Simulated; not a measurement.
# Ta2O9SrAg3, r2SCAN: a self-consistent calculation at fixed positions

Program: an electronic-structure code (development build), plane waves with its own PAW datasets. The cell is a known structure type with other elements put in, at an estimated volume. It was generated, and needn't be a real material.

## Input

Lengths are in Å, energies in eV and positions fractional. Keys for the starting density, mixing and convergence are left out.

```yaml
crystal:
  lattice:
    - [2.774919, 4.8063, 0.0]
    - [-2.774919, 4.8063, 0.0]
    - [0.0, 0.0, 6.967612]
  atoms:
    - { symbol: Ta, position: [0.3333, 0.3334, 0.1667] }
    - { symbol: Ta, position: [0.6667, 0.6666, 0.8333] }
    - { symbol: O, position: [0.1667, 0.6666, 0.3333] }
    - { symbol: O, position: [0.1667, 0.1667, 0.3333] }
    - { symbol: O, position: [0.6666, 0.1667, 0.3333] }
    - { symbol: O, position: [0.8333, 0.3334, 0.6667] }
    - { symbol: O, position: [0.3334, 0.8333, 0.6667] }
    - { symbol: O, position: [0.8333, 0.8333, 0.6667] }
    - { symbol: Sr, position: [0.0, 0.0, 0.5] }
    - { symbol: Ag, position: [0.0, 0.0, 0.0] }
    - { symbol: O, position: [0.5, 0.5, 0.0] }
    - { symbol: O, position: [0.0, 0.5, 0.0] }
    - { symbol: O, position: [0.5, 0.0, 0.0] }
    - { symbol: Ag, position: [0.3333, 0.3334, 0.6667] }
    - { symbol: Ag, position: [0.6667, 0.6666, 0.3333] }
kpoints:
  mp_grid: { grid: [4, 4, 3], shift: [0.0, 0.0, 0.0] }
magnetization:
  spin_polarized: false
scf:
  occupations: { method: fermi_dirac }
  lower_state_search: "off"
hamiltonian:
  pseudopotentials: { kind: paw }
  xc: r2scan
basis:
  ecutwfc: 500
```

## Result

- Free energy: -51366.7457 eV per cell, -3424.4497 eV per atom (its zero depends on the PAW datasets)
- Energy extrapolated to zero smearing: -51366.5177 eV per cell
- Valence electrons: 147
- k-points at the start of the run: 17
- Spin: not polarised

Electrons near each atom are the smooth valence density's integral over a sphere (radii in Å: Ta 1.40, O 0.95, Sr 1.40, Ag 1.40). The spheres may overlap, only waves up to 11 Å⁻¹ are summed, and the values aren't ionic charges.

| Atom | Electrons |
|---|---|
| Ta 1 | 11.90 |
| Ta 2 | 11.90 |
| O 3 | 5.72 |
| O 4 | 5.72 |
| O 5 | 5.72 |
| O 6 | 5.72 |
| O 7 | 5.72 |
| O 8 | 5.72 |
| Sr 9 | 9.67 |
| Ag 10 | 17.75 |
| O 11 | 5.79 |
| O 12 | 5.79 |
| O 13 | 5.79 |
| Ag 14 | 17.73 |
| Ag 15 | 17.73 |

Long-wave Fourier components of the smooth valence density, as its integral over the cell times exp(-iG·r), in electrons:

| h k l | d, Å | Re | Im |
|---|---|---|---|
| 0 0 1 | 6.968 | 2.53 | 0.00 |
| 0 1 0 | 4.806 | -2.23 | 0.00 |
| 1 0 0 | 4.806 | -2.21 | 0.00 |
| 1 1 0 | 4.806 | -2.21 | 0.00 |
| 0 1 1 | 3.956 | 6.21 | 0.00 |
| 0 1 -1 | 3.956 | 2.03 | 0.00 |
| 1 0 1 | 3.956 | 6.21 | 0.00 |
| 1 0 -1 | 3.956 | 2.02 | 0.00 |
| 1 1 1 | 3.956 | 2.02 | 0.00 |
| 1 1 -1 | 3.956 | 6.21 | 0.00 |
| 0 0 2 | 3.484 | -1.87 | 0.00 |
| 0 1 2 | 2.821 | -1.51 | 0.00 |
| 0 1 -2 | 2.821 | 39.6 | 0.00 |
| 1 0 2 | 2.821 | -1.53 | 0.00 |

This state isn't known to be the ground state.
